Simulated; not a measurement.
# Cu2Tb2Sn2, PBE +U: a self-consistent calculation at fixed positions

Program: an electronic-structure code (development build), plane waves with its own PAW datasets. The cell is a known structure type with other elements put in, then strained and with its atoms displaced. It was generated, and needn't be a real material.

## Input

Lengths are in Å, energies in eV and positions fractional. Keys for the starting density, mixing and convergence are left out.

```yaml
crystal:
  lattice:
    - [2.186345, 3.809528, 0.031472]
    - [-2.163032, 3.796068, 0.048507]
    - [-0.029233, 0.079244, 7.346995]
  atoms:
    - { symbol: Cu, position: [0.33526, 0.328347, 0.253041], spin: 2.0 }
    - { symbol: Cu, position: [0.660395, 0.68018, 0.743896], spin: 2.0 }
    - { symbol: Tb, position: [0.995482, 0.994656, 0.000396], spin: 5.0 }
    - { symbol: Tb, position: [0.022677, 0.987742, 0.501224], spin: 5.0 }
    - { symbol: Sn, position: [0.347757, 0.334801, 0.754223] }
    - { symbol: Sn, position: [0.662446, 0.651064, 0.252604] }
kpoints:
  mp_grid: { grid: [5, 5, 3], shift: [0.0, 0.5, 0.5] }
magnetization:
  spin_polarized: true
scf:
  occupations: { method: fermi_dirac, width: 0.0553 }
  lower_state_search: "off"
hamiltonian:
  pseudopotentials: { kind: paw }
  xc: pbe
  hubbard:
    projectors: all-electron-ortho-atomic
    sites: [{ species: Tb, l: f, u_eff: 2.02 }]
basis:
  ecutwfc: 420
```

## Result

- Free energy: -45188.6422 eV per cell, -7531.4404 eV per atom (its zero depends on the PAW datasets)
- Valence electrons: 104
- Spin: collinear
- Total spin moment of the cell: about 12.2 μB

Electrons near each atom are the smooth valence density's integral over a sphere (radii in Å: Cu 1.40, Tb 1.40, Sn 1.40). The spheres may overlap, only waves up to 11 Å⁻¹ are summed, and the values aren't ionic charges. The spin moments are the program's own, from other spheres that don't overlap.

| Atom | Electrons | Spin moment, μB |
|---|---|---|
| Cu 1 | 18.74 | 0.01 |
| Cu 2 | 18.75 | 0.01 |
| Tb 3 | 16.80 | 6.02 |
| Tb 4 | 16.80 | 6.02 |
| Sn 5 | 12.62 | -0.01 |
| Sn 6 | 12.63 | -0.01 |

Long-wave Fourier components of the smooth valence density, as its integral over the cell times exp(-iG·r), in electrons:

| h k l | d, Å | Re | Im |
|---|---|---|---|
| 0 0 1 | 7.346 | -0.91 | 0.08 |
| 1 1 0 | 3.802 | 2.19 | 0.08 |
| 1 0 0 | 3.786 | -0.68 | -1.42 |
| 0 1 0 | 3.765 | 1.83 | 1.40 |
| 0 0 2 | 3.673 | -24.2 | -0.05 |
| 1 1 1 | 3.406 | 9.86 | 1.73 |
| 0 1 1 | 3.375 | -11.9 | 0.33 |
| 1 0 1 | 3.370 | -10.5 | 0.79 |
| 1 0 -1 | 3.360 | 11.6 | 2.33 |
| 1 1 -1 | 3.348 | -9.07 | 2.66 |
| 0 1 -1 | 3.327 | 12.7 | -2.61 |
| 1 1 2 | 2.670 | 39.6 | -0.34 |
| 0 1 2 | 2.652 | 42.3 | 0.83 |
| 1 0 2 | 2.641 | 44.0 | -1.47 |

This state isn't known to be the ground state. An open f shell has many self-consistent states, and a run often ends in a higher one.
